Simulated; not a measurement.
# Pd4As8, a composed functional: a self-consistent calculation at fixed positions

Program: an electronic-structure code (development build), plane waves with its own PAW datasets. The cell matches entry 9014776 of the Crystallography Open Database, at 0.969 times its volume per atom.

## Input

Lengths are in Å, energies in eV and positions fractional. Keys for the starting density, mixing and convergence are left out.

```yaml
crystal:
  lattice:
    - [5.92257291, 0.0, 0.0]
    - [0.0, 5.92257291, 0.0]
    - [0.0, 0.0, 5.92257291]
  atoms:
    - { symbol: Pd, position: [0.0, 0.0, 0.0] }
    - { symbol: Pd, position: [0.5, 0.0, 0.5] }
    - { symbol: Pd, position: [0.5, 0.5, 0.0] }
    - { symbol: Pd, position: [0.0, 0.5, 0.5] }
    - { symbol: As, position: [0.383, 0.383, 0.383] }
    - { symbol: As, position: [0.117, 0.617, 0.883] }
    - { symbol: As, position: [0.883, 0.117, 0.617] }
    - { symbol: As, position: [0.617, 0.883, 0.117] }
    - { symbol: As, position: [0.617, 0.617, 0.617] }
    - { symbol: As, position: [0.883, 0.383, 0.117] }
    - { symbol: As, position: [0.117, 0.883, 0.383] }
    - { symbol: As, position: [0.383, 0.117, 0.883] }
kpoints:
  mp_grid: { grid: [3, 3, 3], shift: [0.0, 0.0, 0.0] }
magnetization:
  spin_polarized: false
scf:
  occupations: { method: fermi_dirac }
  lower_state_search: "off"
hamiltonian:
  pseudopotentials: { kind: paw }
  xc: { exchange: r2scan, correlation: pbe }
basis:
  ecutwfc: 500
```

## Result

- Free energy: -66857.3930 eV per cell, -5571.4494 eV per atom (its zero depends on the PAW datasets)
- Energy extrapolated to zero smearing: -66857.3552 eV per cell
- Valence electrons: 192
- k-points at the start of the run: 4
- Spin: not polarised

Electrons near each atom are the smooth valence density's integral over a sphere (radii in Å: Pd 1.40, As 1.40). The spheres may overlap, only waves up to 11 Å⁻¹ are summed, and the values aren't ionic charges.

| Atom | Electrons |
|---|---|
| Pd 1 | 17.68 |
| Pd 2 | 17.68 |
| Pd 3 | 17.68 |
| Pd 4 | 17.68 |
| As 5 | 14.27 |
| As 6 | 14.27 |
| As 7 | 14.27 |
| As 8 | 14.27 |
| As 9 | 14.27 |
| As 10 | 14.27 |
| As 11 | 14.27 |
| As 12 | 14.27 |

Long-wave Fourier components of the smooth valence density, as its integral over the cell times exp(-iG·r), in electrons:

| h k l | d, Å | Re | Im |
|---|---|---|---|
| 1 1 1 | 3.419 | 15.6 | 0.00 |
| 1 1 -1 | 3.419 | 15.6 | 0.00 |
| 1 -1 1 | 3.419 | 15.6 | 0.00 |
| 1 -1 -1 | 3.419 | 15.6 | 0.00 |
| 0 0 2 | 2.961 | 54.1 | 0.00 |
| 0 2 0 | 2.961 | 54.1 | 0.00 |
| 2 0 0 | 2.961 | 54.1 | 0.00 |
| 0 2 1 | 2.649 | 49.0 | 0.00 |
| 0 2 -1 | 2.649 | -49.0 | 0.00 |
| 1 0 2 | 2.649 | 49.0 | 0.00 |
| 1 0 -2 | 2.649 | -49.0 | 0.00 |
| 2 1 0 | 2.649 | 49.0 | 0.00 |
| 2 -1 0 | 2.649 | -49.0 | 0.00 |
| 1 1 2 | 2.418 | -33.8 | 0.00 |

This state isn't known to be the ground state.
